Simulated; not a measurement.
# F12Pd2Zn2, PBE: a self-consistent calculation at fixed positions

Program: an electronic-structure code (development build), plane waves with its own PAW datasets. The cell is a slab in vacuum. It was generated, and needn't be a real material.

## Input

Lengths are in Å, energies in eV and positions fractional. Keys for the starting density, mixing and convergence are left out.

```yaml
crystal:
  lattice:
    - [5.251621, 0.0, 0.0]
    - [-2.49957, 4.927229, 0.0]
    - [0.0, 0.0, 24.5054935]
  atoms:
    - { symbol: F, position: [0.883233, 0.611916, 0.41934261] }
    - { symbol: F, position: [0.224236, 0.299675, 0.57195302] }
    - { symbol: F, position: [0.304645, 0.706331, 0.346861] }
    - { symbol: F, position: [0.678927, 0.353756, 0.52202826] }
    - { symbol: F, position: [0.239597, 0.454878, 0.48478457] }
    - { symbol: F, position: [0.599546, 0.146287, 0.6463359] }
    - { symbol: F, position: [0.157265, 0.593317, 0.653139] }
    - { symbol: F, position: [0.775384, 0.876731, 0.50154362] }
    - { symbol: F, position: [0.867082, 0.065522, 0.39026539] }
    - { symbol: F, position: [0.251513, 0.777985, 0.5538792] }
    - { symbol: F, position: [0.313908, 0.957649, 0.43046265] }
    - { symbol: F, position: [0.729613, 0.677719, 0.60871147] }
    - { symbol: Pd, position: [0.115453, 0.874521, 0.37459347] }
    - { symbol: Pd, position: [0.504247, 0.595785, 0.53664625] }
    - { symbol: Zn, position: [0.764541, 0.198934, 0.45563687] }
    - { symbol: Zn, position: [0.236346, 0.976918, 0.62053224] }
kpoints:
  mp_grid: { grid: [4, 4, 1], shift: [0.0, 0.0, 0.0] }
magnetization:
  spin_polarized: false
scf:
  occupations: { method: fermi_dirac, width: 0.1465 }
  lower_state_search: "off"
hamiltonian:
  pseudopotentials: { kind: paw }
  xc: pbe
efield:
  axis: 3
  dipole_correction: true
basis:
  ecutwfc: 420
```

## Result

- Free energy: -30268.7064 eV per cell, -1891.7941 eV per atom (its zero depends on the PAW datasets)
- Energy extrapolated to zero smearing: -30268.3863 eV per cell
- Valence electrons: 144
- k-points at the start of the run: 10
- Spin: not polarised

Electrons near each atom are the smooth valence density's integral over a sphere (radii in Å: F 0.96, Pd 1.40, Zn 1.40). The spheres may overlap, only waves up to 11 Å⁻¹ are summed, and the values aren't ionic charges.

| Atom | Electrons |
|---|---|
| F 1 | 6.76 |
| F 2 | 6.71 |
| F 3 | 6.73 |
| F 4 | 6.67 |
| F 5 | 6.76 |
| F 6 | 6.58 |
| F 7 | 6.47 |
| F 8 | 6.78 |
| F 9 | 6.69 |
| F 10 | 6.65 |
| F 11 | 6.89 |
| F 12 | 6.56 |
| Pd 13 | 18.75 |
| Pd 14 | 18.40 |
| Zn 15 | 11.16 |
| Zn 16 | 11.35 |

Long-wave Fourier components of the smooth valence density, as its integral over the cell times exp(-iG·r), in electrons:

| h k l | d, Å | Re | Im |
|---|---|---|---|
| 0 0 1 | 24.506 | -119 | 1.34 |
| 0 0 2 | 12.253 | 60.1 | -1.81 |
| 0 0 3 | 8.168 | -1.99 | 1.77 |
| 0 0 4 | 6.126 | -26.0 | -2.74 |
| 0 1 0 | 4.927 | 6.02 | 22.2 |
| 0 0 5 | 4.901 | 19.2 | 5.78 |
| 0 1 1 | 4.831 | 5.07 | -25.7 |
| 0 1 -1 | 4.831 | -8.17 | -5.34 |
| 1 0 0 | 4.683 | -0.38 | -14.3 |
| 1 0 1 | 4.600 | 4.07 | -7.25 |
| 1 0 -1 | 4.600 | 2.18 | 21.8 |
| 1 -1 0 | 4.585 | -7.81 | -8.97 |
| 0 1 2 | 4.571 | -15.6 | 16.9 |
| 0 1 -2 | 4.571 | -3.50 | -16.3 |

This state isn't known to be the ground state.
